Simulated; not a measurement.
# Rh4Ti4As4, a composed functional: a self-consistent calculation at fixed positions

Program: an electronic-structure code (development build), plane waves with its own PAW datasets. The cell is strained, with displaced atoms. It was generated, and needn't be a real material.

## Input

Lengths are in Å, energies in eV and positions fractional. Keys for the starting density, mixing and convergence are left out.

```yaml
crystal:
  lattice:
    - [6.253801, 0.077108, -0.06186]
    - [0.046455, 3.82573, 0.043338]
    - [-0.072154, 0.083905, 7.382344]
  atoms:
    - { symbol: Rh, position: [0.882269, 0.275748, 0.083723] }
    - { symbol: Rh, position: [0.629048, 0.763711, 0.565615] }
    - { symbol: Rh, position: [0.394447, 0.230249, 0.474294] }
    - { symbol: Rh, position: [0.173279, 0.783577, 0.942995] }
    - { symbol: Ti, position: [0.976124, 0.291234, 0.657505] }
    - { symbol: Ti, position: [0.570327, 0.741269, 0.184274] }
    - { symbol: Ti, position: [0.514939, 0.210107, 0.79316] }
    - { symbol: Ti, position: [0.016011, 0.71022, 0.345186] }
    - { symbol: As, position: [0.249077, 0.292972, 0.093279] }
    - { symbol: As, position: [0.209462, 0.721343, 0.641258] }
    - { symbol: As, position: [0.746604, 0.29476, 0.371871] }
    - { symbol: As, position: [0.717647, 0.764632, 0.888289] }
kpoints:
  mp_grid: { grid: [3, 5, 3], shift: [0.5, 0.0, 0.0] }
magnetization:
  spin_polarized: false
scf:
  occupations: { method: fermi_dirac }
  lower_state_search: "off"
hamiltonian:
  pseudopotentials: { kind: paw }
  xc: { exchange: { slater: 0.72, rpw86: 0.28 }, correlation: lyp }
basis:
  ecutwfc: 420
```

## Result

- Free energy: -54085.3448 eV per cell, -4507.1121 eV per atom (its zero depends on the PAW datasets)
- Energy extrapolated to zero smearing: -54085.2400 eV per cell
- Valence electrons: 176
- k-points at the start of the run: 23
- Spin: not polarised

Electrons near each atom are the smooth valence density's integral over a sphere (radii in Å: Rh 1.40, Ti 1.40, As 1.40). The spheres may overlap, only waves up to 11 Å⁻¹ are summed, and the values aren't ionic charges.

| Atom | Electrons |
|---|---|
| Rh 1 | 16.69 |
| Rh 2 | 16.82 |
| Rh 3 | 16.70 |
| Rh 4 | 16.81 |
| Ti 5 | 11.21 |
| Ti 6 | 11.11 |
| Ti 7 | 11.42 |
| Ti 8 | 11.10 |
| As 9 | 14.83 |
| As 10 | 14.88 |
| As 11 | 15.05 |
| As 12 | 14.73 |

Long-wave Fourier components of the smooth valence density, as the integral over the cell of the density times exp(-iG·r), in electrons:

| h k l | d, Å | Re | Im |
|---|---|---|---|
| 0 0 1 | 7.380 | -2.66 | 4.05 |
| 1 0 0 | 6.252 | -2.82 | 4.61 |
| 1 0 -1 | 4.818 | 6.24 | 0.60 |
| 1 0 1 | 4.723 | 22.4 | -9.95 |
| 0 1 0 | 3.824 | -6.74 | 0.86 |
| 0 0 2 | 3.690 | 19.9 | -8.63 |
| 0 1 1 | 3.428 | -14.7 | 9.90 |
| 0 1 -1 | 3.364 | 19.9 | -4.58 |
| 1 1 0 | 3.299 | -7.05 | -1.85 |
| 1 -1 0 | 3.227 | -9.39 | -0.09 |
| 1 0 -2 | 3.206 | 14.0 | -3.98 |
| 1 0 2 | 3.150 | -15.9 | -13.1 |
| 2 0 0 | 3.126 | -15.5 | -14.6 |
| 1 1 1 | 3.022 | -4.44 | -7.72 |

This state isn't known to be the ground state.
